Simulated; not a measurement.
# K2P2Rb2, r2SCAN: a self-consistent calculation at fixed positions

Program: an electronic-structure code (development build), plane waves with its own PAW datasets. The cell is a known structure type with other elements put in, at an estimated volume. It was generated, and needn't be a real material.

## Input

Lengths are in Å, energies in eV and positions fractional. Keys for the starting density, mixing and convergence are left out.

```yaml
crystal:
  lattice:
    - [2.492302, 4.316794, 0.0]
    - [-2.492302, 4.316794, 0.0]
    - [0.0, 0.0, 9.787386]
  atoms:
    - { symbol: K, position: [0.0, 0.0, 0.0] }
    - { symbol: K, position: [0.0, 0.0, 0.5] }
    - { symbol: P, position: [0.3333, 0.3334, 0.25] }
    - { symbol: P, position: [0.6666, 0.6667, 0.75] }
    - { symbol: Rb, position: [0.3333, 0.3334, 0.75] }
    - { symbol: Rb, position: [0.6666, 0.6667, 0.25] }
kpoints:
  mp_grid: { grid: [4, 4, 2], shift: [0.0, 0.0, 0.5] }
magnetization:
  spin_polarized: false
scf:
  occupations: { method: gaussian, width: 0.0354 }
  lower_state_search: "off"
hamiltonian:
  pseudopotentials: { kind: paw }
  xc: r2scan
basis:
  ecutwfc: 500
```

## Result

- Free energy: -11158.3948 eV per cell, -1859.7325 eV per atom (its zero depends on the PAW datasets)
- Energy extrapolated to zero smearing: -11158.3914 eV per cell
- Valence electrons: 46
- k-points at the start of the run: 7
- Spin: not polarised

Electrons near each atom are the smooth valence density's integral over a sphere (radii in Å: K 1.40, P 1.39, Rb 1.40). The spheres may overlap, only waves up to 11 Å⁻¹ are summed, and the values aren't ionic charges.

| Atom | Electrons |
|---|---|
| K 1 | 7.81 |
| K 2 | 7.81 |
| P 3 | 4.25 |
| P 4 | 4.25 |
| Rb 5 | 7.58 |
| Rb 6 | 7.58 |

Long-wave Fourier components of the smooth valence density, as its integral over the cell times exp(-iG·r), in electrons:

| h k l | d, Å | Re | Im |
|---|---|---|---|
| 0 0 2 | 4.894 | -6.49 | 0.00 |
| 1 1 0 | 4.317 | 3.72 | 0.00 |
| 0 1 0 | 4.317 | 3.71 | 0.00 |
| 1 0 0 | 4.317 | 3.71 | 0.00 |
| 1 1 1 | 3.950 | -4.39 | 0.00 |
| 1 1 -1 | 3.950 | 4.39 | 0.00 |
| 0 1 1 | 3.950 | 4.39 | 0.00 |
| 0 1 -1 | 3.950 | -4.39 | 0.00 |
| 1 0 1 | 3.950 | 4.39 | 0.00 |
| 1 0 -1 | 3.950 | -4.39 | 0.00 |
| 1 1 2 | 3.237 | 17.3 | 0.00 |
| 1 1 -2 | 3.237 | 17.3 | 0.00 |
| 0 1 2 | 3.237 | 17.4 | 0.00 |
| 0 1 -2 | 3.237 | 17.4 | 0.00 |

This state isn't known to be the ground state.
